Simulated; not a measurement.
# Os2Ga4, PBE: a self-consistent calculation at fixed positions

Program: an electronic-structure code (development build), plane waves with its own PAW datasets. The cell is disordered. It was generated, and needn't be a real material.

## Input

Lengths are in Å, energies in eV and positions fractional. Keys for the starting density, mixing and convergence are left out.

```yaml
crystal:
  lattice:
    - [4.694249, -0.273679, -0.206095]
    - [-0.79293, 4.532422, 0.28378]
    - [-0.130165, 0.469751, 4.528099]
  atoms:
    - { symbol: Os, position: [0.698047, 0.006709, 0.165736] }
    - { symbol: Os, position: [0.387477, 0.836799, 0.669459] }
    - { symbol: Ga, position: [0.176065, 0.26446, 0.810973] }
    - { symbol: Ga, position: [0.382035, 0.337675, 0.319569] }
    - { symbol: Ga, position: [0.079564, 0.696233, 0.138059] }
    - { symbol: Ga, position: [0.834697, 0.5966, 0.623236] }
kpoints:
  mp_grid: { grid: [4, 4, 4], shift: [0.0, 0.5, 0.5] }
magnetization:
  spin_polarized: false
scf:
  occupations: { method: fermi_dirac }
  lower_state_search: "off"
hamiltonian:
  pseudopotentials: { kind: paw }
  xc: pbe
basis:
  ecutwfc: 420
```

## Result

- Free energy: -37898.1481 eV per cell, -6316.3580 eV per atom (its zero depends on the PAW datasets)
- Energy extrapolated to zero smearing: -37898.0737 eV per cell
- Valence electrons: 84
- k-points at the start of the run: 32
- Spin: not polarised

Electrons near each atom are the smooth valence density's integral over a sphere (radii in Å: Os 1.40, Ga 1.40). The spheres may overlap, only waves up to 11 Å⁻¹ are summed, and the values aren't ionic charges.

| Atom | Electrons |
|---|---|
| Os 1 | 14.76 |
| Os 2 | 15.01 |
| Ga 3 | 12.38 |
| Ga 4 | 12.38 |
| Ga 5 | 12.39 |
| Ga 6 | 12.30 |

Long-wave Fourier components of the smooth valence density, as its integral over the cell times exp(-iG·r), in electrons:

| h k l | d, Å | Re | Im |
|---|---|---|---|
| 1 0 0 | 4.575 | -1.50 | -9.21 |
| 0 0 1 | 4.486 | -0.98 | -0.28 |
| 0 1 0 | 4.431 | -0.46 | 6.33 |
| 1 -1 0 | 3.609 | -2.64 | -0.74 |
| 0 1 1 | 3.428 | 4.53 | -6.16 |
| 1 0 -1 | 3.271 | 1.93 | -4.84 |
| 1 0 1 | 3.140 | 14.6 | 1.98 |
| 1 -1 -1 | 3.057 | -2.94 | 8.34 |
| 0 1 -1 | 2.935 | 9.98 | 0.84 |
| 1 1 0 | 2.879 | -17.5 | 10.3 |
| 1 -1 1 | 2.617 | -3.57 | 7.90 |
| 1 1 1 | 2.510 | 33.3 | 1.25 |
| 1 1 -1 | 2.345 | -26.6 | 18.0 |
| 2 0 0 | 2.288 | -7.59 | 4.12 |

This state isn't known to be the ground state.
